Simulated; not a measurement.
# LaSi2B2, PBE: a self-consistent calculation at fixed positions

Program: an electronic-structure code (development build), plane waves with its own PAW datasets. The cell is a known structure type with other elements put in, then strained and with its atoms displaced. It was generated, and needn't be a real material.

## Input

Lengths are in Å, energies in eV and positions fractional. Keys for the starting density, mixing and convergence are left out.

```yaml
crystal:
  lattice:
    - [-0.042893, 3.708229, -0.021598]
    - [3.657621, -0.042893, 0.015706]
    - [1.785178, 1.863177, -5.180789]
  atoms:
    - { symbol: La, position: [0.00784, 0.003268, 0.999714] }
    - { symbol: Si, position: [0.758385, 0.248039, 0.49601] }
    - { symbol: Si, position: [0.24586, 0.754849, 0.495443] }
    - { symbol: B, position: [0.385006, 0.379743, 0.246789] }
    - { symbol: B, position: [0.624501, 0.628953, 0.752248] }
kpoints:
  mp_grid: { grid: [5, 5, 4], shift: [0.5, 0.0, 0.5] }
magnetization:
  spin_polarized: false
scf:
  occupations: { method: fermi_dirac }
  lower_state_search: "off"
hamiltonian:
  pseudopotentials: { kind: paw }
  xc: pbe
basis:
  ecutwfc: 420
```

## Result

- Free energy: -7833.1945 eV per cell, -1566.6389 eV per atom (its zero depends on the PAW datasets)
- Energy extrapolated to zero smearing: -7833.1683 eV per cell
- Valence electrons: 25
- k-points at the start of the run: 50
- Spin: not polarised

Electrons near each atom are the smooth valence density's integral over a sphere (radii in Å: La 1.40, Si 1.40, B 1.15). The spheres may overlap, only waves up to 11 Å⁻¹ are summed, and the values aren't ionic charges.

| Atom | Electrons |
|---|---|
| La 1 | 8.39 |
| Si 2 | 3.70 |
| Si 3 | 3.70 |
| B 4 | 2.75 |
| B 5 | 2.72 |

Long-wave Fourier components of the smooth valence density, as its integral over the cell times exp(-iG·r), in electrons:

| h k l | d, Å | Re | Im |
|---|---|---|---|
| 0 0 1 | 5.177 | 2.48 | -0.13 |
| 1 0 1 | 3.503 | 2.59 | -0.18 |
| 1 0 0 | 3.478 | 2.70 | -0.18 |
| 0 1 0 | 3.457 | 2.68 | -0.04 |
| 0 1 1 | 3.439 | 2.49 | -0.03 |
| 1 -1 0 | 2.634 | 3.99 | -0.09 |
| 0 0 2 | 2.589 | 2.01 | 0.06 |
| 1 1 1 | 2.574 | 3.80 | -0.33 |
| 1 0 2 | 2.541 | 4.36 | -0.16 |
| 0 1 -1 | 2.521 | 4.15 | -0.11 |
| 1 0 -1 | 2.512 | 4.06 | -0.19 |
| 0 1 2 | 2.500 | 4.09 | -0.07 |
| 1 -1 1 | 2.361 | 3.12 | -0.05 |
| 1 -1 -1 | 2.334 | 3.08 | -0.09 |

This state isn't known to be the ground state.
